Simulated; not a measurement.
# P2Hf2S2, r2SCAN: a self-consistent calculation at fixed positions

Program: an electronic-structure code (development build), plane waves with its own PAW datasets. The cell is a known structure type with other elements put in, then strained and with its atoms displaced. It was generated, and needn't be a real material.

## Input

Lengths are in Å, energies in eV and positions fractional. Keys for the starting density, mixing and convergence are left out.

```yaml
crystal:
  lattice:
    - [3.739978, -0.032869, 0.043782]
    - [-0.032869, 3.611083, 0.046635]
    - [0.096297, 0.102571, 8.048433]
  atoms:
    - { symbol: P, position: [0.012441, 0.028735, 0.996751] }
    - { symbol: P, position: [0.542426, 0.471976, 0.012373] }
    - { symbol: Hf, position: [0.03417, 0.518948, 0.272034] }
    - { symbol: Hf, position: [0.507942, 0.992023, 0.7352] }
    - { symbol: S, position: [0.993392, 0.472912, 0.649575] }
    - { symbol: S, position: [0.458922, 0.017284, 0.36328] }
kpoints:
  mp_grid: { grid: [5, 5, 3], shift: [0.5, 0.5, 0.0] }
magnetization:
  spin_polarized: false
scf:
  occupations: { method: cold, width: 0.0205 }
  lower_state_search: "off"
hamiltonian:
  pseudopotentials: { kind: paw }
  xc: r2scan
basis:
  ecutwfc: 500
```

## Result

- Free energy: -34802.6772 eV per cell, -5800.4462 eV per atom (its zero depends on the PAW datasets)
- Energy extrapolated to zero smearing: -34802.6769 eV per cell
- Valence electrons: 74
- k-points at the start of the run: 38
- Spin: not polarised

Electrons near each atom are the smooth valence density's integral over a sphere (radii in Å: P 1.39, Hf 1.40, S 1.32). The spheres may overlap, only waves up to 11 Å⁻¹ are summed, and the values aren't ionic charges.

| Atom | Electrons |
|---|---|
| P 1 | 4.65 |
| P 2 | 4.64 |
| Hf 3 | 23.87 |
| Hf 4 | 23.83 |
| S 5 | 5.49 |
| S 6 | 5.51 |

Long-wave Fourier components of the smooth valence density, as its integral over the cell times exp(-iG·r), in electrons:

| h k l | d, Å | Re | Im |
|---|---|---|---|
| 0 0 1 | 8.045 | -3.54 | 0.14 |
| 0 0 2 | 4.022 | -35.5 | 1.61 |
| 1 0 0 | 3.739 | -0.22 | -3.55 |
| 0 1 0 | 3.610 | 0.14 | 1.44 |
| 1 0 1 | 3.422 | -6.23 | -30.2 |
| 1 0 -1 | 3.360 | 5.00 | 32.7 |
| 0 1 1 | 3.326 | 2.03 | 31.3 |
| 0 1 -1 | 3.262 | -0.80 | -32.2 |
| 1 0 2 | 2.772 | 2.29 | 6.05 |
| 0 1 2 | 2.722 | -0.60 | -5.70 |
| 1 0 -2 | 2.706 | -1.49 | -0.42 |
| 0 0 3 | 2.682 | 17.0 | -1.40 |
| 0 1 -2 | 2.652 | 0.44 | -0.01 |
| 1 -1 0 | 2.621 | -32.8 | 2.20 |

This state isn't known to be the ground state.
